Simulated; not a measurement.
# YPt3, PBE: a self-consistent calculation at fixed positions

Program: an electronic-structure code (development build), plane waves with its own PAW datasets. The cell is a known structure type with other elements put in, then strained and with its atoms displaced. It was generated, and needn't be a real material.

## Input

Lengths are in Å, energies in eV and positions fractional. Keys for the starting density, mixing and convergence are left out.

```yaml
crystal:
  lattice:
    - [4.059641, 0.004527, 1.1e-05]
    - [0.004527, 3.994802, 0.01667]
    - [1.1e-05, 0.01667, 4.047276]
  atoms:
    - { symbol: "Y", position: [0.001974, 0.001005, 0.019268] }
    - { symbol: Pt, position: [0.027131, 0.494495, 0.488353] }
    - { symbol: Pt, position: [0.483238, 0.049647, 0.454401] }
    - { symbol: Pt, position: [0.479097, 0.535591, 0.986529] }
kpoints:
  mp_grid: { grid: [5, 5, 5], shift: [0.0, 0.0, 0.0] }
magnetization:
  spin_polarized: false
scf:
  occupations: { method: fermi_dirac }
  lower_state_search: "off"
hamiltonian:
  pseudopotentials: { kind: paw }
  xc: pbe
basis:
  ecutwfc: 420
```

## Result

- Free energy: -41420.8270 eV per cell, -10355.2067 eV per atom (its zero depends on the PAW datasets)
- Energy extrapolated to zero smearing: -41420.7966 eV per cell
- Valence electrons: 65
- k-points at the start of the run: 63
- Spin: not polarised

Electrons near each atom are the smooth valence density's integral over a sphere (radii in Å: Y 1.40, Pt 1.40). The spheres may overlap, only waves up to 11 Å⁻¹ are summed, and the values aren't ionic charges.

| Atom | Electrons |
|---|---|
| Y 1 | 9.34 |
| Pt 2 | 17.17 |
| Pt 3 | 17.19 |
| Pt 4 | 17.15 |

Long-wave Fourier components of the smooth valence density, as its integral over the cell times exp(-iG·r), in electrons:

| h k l | d, Å | Re | Im |
|---|---|---|---|
| 1 0 0 | 4.060 | -6.43 | -5.58 |
| 0 0 1 | 4.047 | -5.92 | -4.55 |
| 0 1 0 | 3.995 | -6.69 | -1.63 |
| 1 0 -1 | 2.866 | -5.28 | 0.68 |
| 1 0 1 | 2.866 | -5.95 | 2.06 |
| 0 1 1 | 2.855 | -5.38 | 2.16 |
| 1 1 0 | 2.851 | -5.10 | 2.45 |
| 1 -1 0 | 2.844 | -4.92 | 1.47 |
| 0 1 -1 | 2.831 | -3.10 | 9.11 |
| 1 1 1 | 2.337 | 28.0 | -0.42 |
| 1 -1 -1 | 2.333 | 27.3 | 1.42 |
| 1 1 -1 | 2.324 | 26.6 | -6.53 |
| 1 -1 1 | 2.321 | 25.0 | 7.13 |
| 2 0 0 | 2.030 | 21.7 | 0.80 |

This state isn't known to be the ground state.
